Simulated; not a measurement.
# NaBa2ReS6, PBE +U: a self-consistent calculation at fixed positions

Program: an electronic-structure code (development build), plane waves with its own PAW datasets. The cell is a known structure type with other elements put in, at an estimated volume. It was generated, and needn't be a real material.

## Input

Lengths are in Å, energies in eV and positions fractional. Keys for the starting density, mixing and convergence are left out.

```yaml
crystal:
  lattice:
    - [0.0, 4.69971852, 4.69971852]
    - [4.69971852, 0.0, 4.69971852]
    - [4.69971852, 4.69971852, 0.0]
  atoms:
    - { symbol: Na, position: [0.5, 0.5, 0.5] }
    - { symbol: Ba, position: [0.25, 0.25, 0.25] }
    - { symbol: Ba, position: [0.75, 0.75, 0.75] }
    - { symbol: Re, position: [0.0, 0.0, 0.0] }
    - { symbol: S, position: [0.776, 0.224, 0.224] }
    - { symbol: S, position: [0.224, 0.776, 0.224] }
    - { symbol: S, position: [0.224, 0.776, 0.776] }
    - { symbol: S, position: [0.776, 0.224, 0.776] }
    - { symbol: S, position: [0.224, 0.224, 0.776] }
    - { symbol: S, position: [0.776, 0.776, 0.224] }
kpoints:
  mp_grid: { grid: [4, 4, 4], shift: [0.0, 0.0, 0.0] }
magnetization:
  spin_polarized: true
  magnetic_field: 40.01
scf:
  occupations: { method: fermi_dirac }
hamiltonian:
  pseudopotentials: { kind: paw }
  xc: pbe
  hubbard:
    projectors: all-electron-ortho-atomic
    sites: [{ species: Re, l: d, u_eff: 2.98 }]
basis:
  ecutwfc: 420
```

## Result

- Free energy: -29667.4685 eV per cell, -2966.7469 eV per atom (its zero depends on the PAW datasets)
- Energy extrapolated to zero smearing: -29667.3681 eV per cell
- Valence electrons: 80
- k-points at the start of the run: 8
- Spin: collinear
- Total spin moment of the cell: about 0.1 μB

Electrons near each atom are the smooth valence density's integral over a sphere (radii in Å: Na 1.40, Ba 1.40, Re 1.40, S 1.32). The spheres may overlap, only waves up to 11 Å⁻¹ are summed, and the values aren't ionic charges. The spin moments are the program's own, from other spheres that don't overlap.

| Atom | Electrons | Spin moment, μB |
|---|---|---|
| Na 1 | 8.58 | 0.00 |
| Ba 2 | 7.35 | 0.00 |
| Ba 3 | 7.35 | 0.00 |
| Re 4 | 15.30 | 0.02 |
| S 5 | 5.68 | 0.00 |
| S 6 | 5.68 | 0.00 |
| S 7 | 5.68 | 0.00 |
| S 8 | 5.68 | 0.00 |
| S 9 | 5.68 | 0.00 |
| S 10 | 5.68 | 0.00 |

Eigenvalues of the Hubbard occupation matrices (spin up; spin down):

- Re 4 5d: 0.58 0.58 0.58 0.59 0.59; 0.57 0.57 0.57 0.59 0.59

Long-wave Fourier components of the smooth valence density, as its integral over the cell times exp(-iG·r), in electrons:

| h k l | d, Å | Re | Im |
|---|---|---|---|
| 0 0 1 | 5.427 | 8.74 | 0.00 |
| 0 1 0 | 5.427 | 8.74 | 0.00 |
| 1 0 0 | 5.427 | 8.74 | 0.00 |
| 1 1 1 | 5.427 | 8.74 | 0.00 |
| 0 1 1 | 4.700 | 16.1 | 0.00 |
| 1 0 1 | 4.700 | 16.1 | 0.00 |
| 1 1 0 | 4.700 | 16.1 | 0.00 |
| 1 2 1 | 3.323 | 18.4 | 0.00 |
| 2 1 1 | 3.323 | 18.4 | 0.00 |
| 0 1 -1 | 3.323 | 18.4 | 0.00 |
| 1 0 -1 | 3.323 | 18.4 | 0.00 |
| 1 1 2 | 3.323 | 18.4 | 0.00 |
| 1 -1 0 | 3.323 | 18.4 | 0.00 |
| 0 1 2 | 2.834 | 0.55 | 0.00 |

This state isn't known to be the ground state.
